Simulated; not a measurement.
# Y3Ag3Mg3, r2SCAN: a self-consistent calculation at fixed positions

Program: an electronic-structure code (development build), plane waves with its own PAW datasets. The cell is strained, with displaced atoms. It was generated, and needn't be a real material.

## Input

Lengths are in Å, energies in eV and positions fractional. Keys for the starting density, mixing and convergence are left out.

```yaml
crystal:
  lattice:
    - [3.777263, 6.518358, -0.002167]
    - [-3.782853, 6.521586, -0.00642]
    - [0.002297, -0.002678, 4.081062]
  atoms:
    - { symbol: "Y", position: [0.602464, 0.406348, 0.49371] }
    - { symbol: "Y", position: [0.395407, 0.998171, 0.495732] }
    - { symbol: "Y", position: [0.992676, 0.591297, 0.498057] }
    - { symbol: Ag, position: [0.316521, 0.358053, 0.991159] }
    - { symbol: Ag, position: [0.681216, 0.644313, 0.957636] }
    - { symbol: Ag, position: [0.988432, 0.003043, 0.504522] }
    - { symbol: Mg, position: [0.247806, 0.738666, 0.957152] }
    - { symbol: Mg, position: [0.75916, 0.994785, 0.968518] }
    - { symbol: Mg, position: [0.015386, 0.219929, 0.97983] }
kpoints:
  mp_grid: { grid: [3, 3, 5], shift: [0.0, 0.0, 0.5] }
magnetization:
  spin_polarized: false
scf:
  occupations: { method: fermi_dirac }
  lower_state_search: "off"
hamiltonian:
  pseudopotentials: { kind: paw }
  xc: r2scan
basis:
  ecutwfc: 500
```

## Result

- Free energy: -40172.4038 eV per cell, -4463.6004 eV per atom (its zero depends on the PAW datasets)
- Energy extrapolated to zero smearing: -40172.2877 eV per cell
- Valence electrons: 120
- k-points at the start of the run: 23
- Spin: not polarised

Electrons near each atom are the smooth valence density's integral over a sphere (radii in Å: Y 1.40, Ag 1.40, Mg 1.40). The spheres may overlap, only waves up to 11 Å⁻¹ are summed, and the values aren't ionic charges.

| Atom | Electrons |
|---|---|
| Y 1 | 8.81 |
| Y 2 | 8.76 |
| Y 3 | 8.81 |
| Ag 4 | 18.22 |
| Ag 5 | 18.25 |
| Ag 6 | 18.33 |
| Mg 7 | 9.06 |
| Mg 8 | 9.03 |
| Mg 9 | 9.08 |

Long-wave Fourier components of the smooth valence density, as its integral over the cell times exp(-iG·r), in electrons:

| h k l | d, Å | Re | Im |
|---|---|---|---|
| 0 1 0 | 6.543 | -0.22 | 0.26 |
| 1 0 0 | 6.538 | 7.31 | 0.58 |
| 1 1 0 | 6.520 | 5.69 | 0.17 |
| 0 0 1 | 4.081 | 17.3 | 9.49 |
| 1 -1 0 | 3.780 | 29.5 | 3.62 |
| 1 2 0 | 3.770 | 26.5 | 0.39 |
| 2 1 0 | 3.767 | 27.2 | 0.59 |
| 0 1 -1 | 3.465 | -15.0 | 0.89 |
| 1 0 1 | 3.462 | -15.5 | -2.51 |
| 1 0 -1 | 3.462 | -11.5 | -2.24 |
| 1 1 -1 | 3.461 | -16.0 | 0.79 |
| 0 1 1 | 3.460 | -22.0 | -0.55 |
| 1 1 1 | 3.457 | -12.5 | 1.72 |
| 0 2 0 | 3.271 | 10.7 | -3.53 |

This state isn't known to be the ground state.
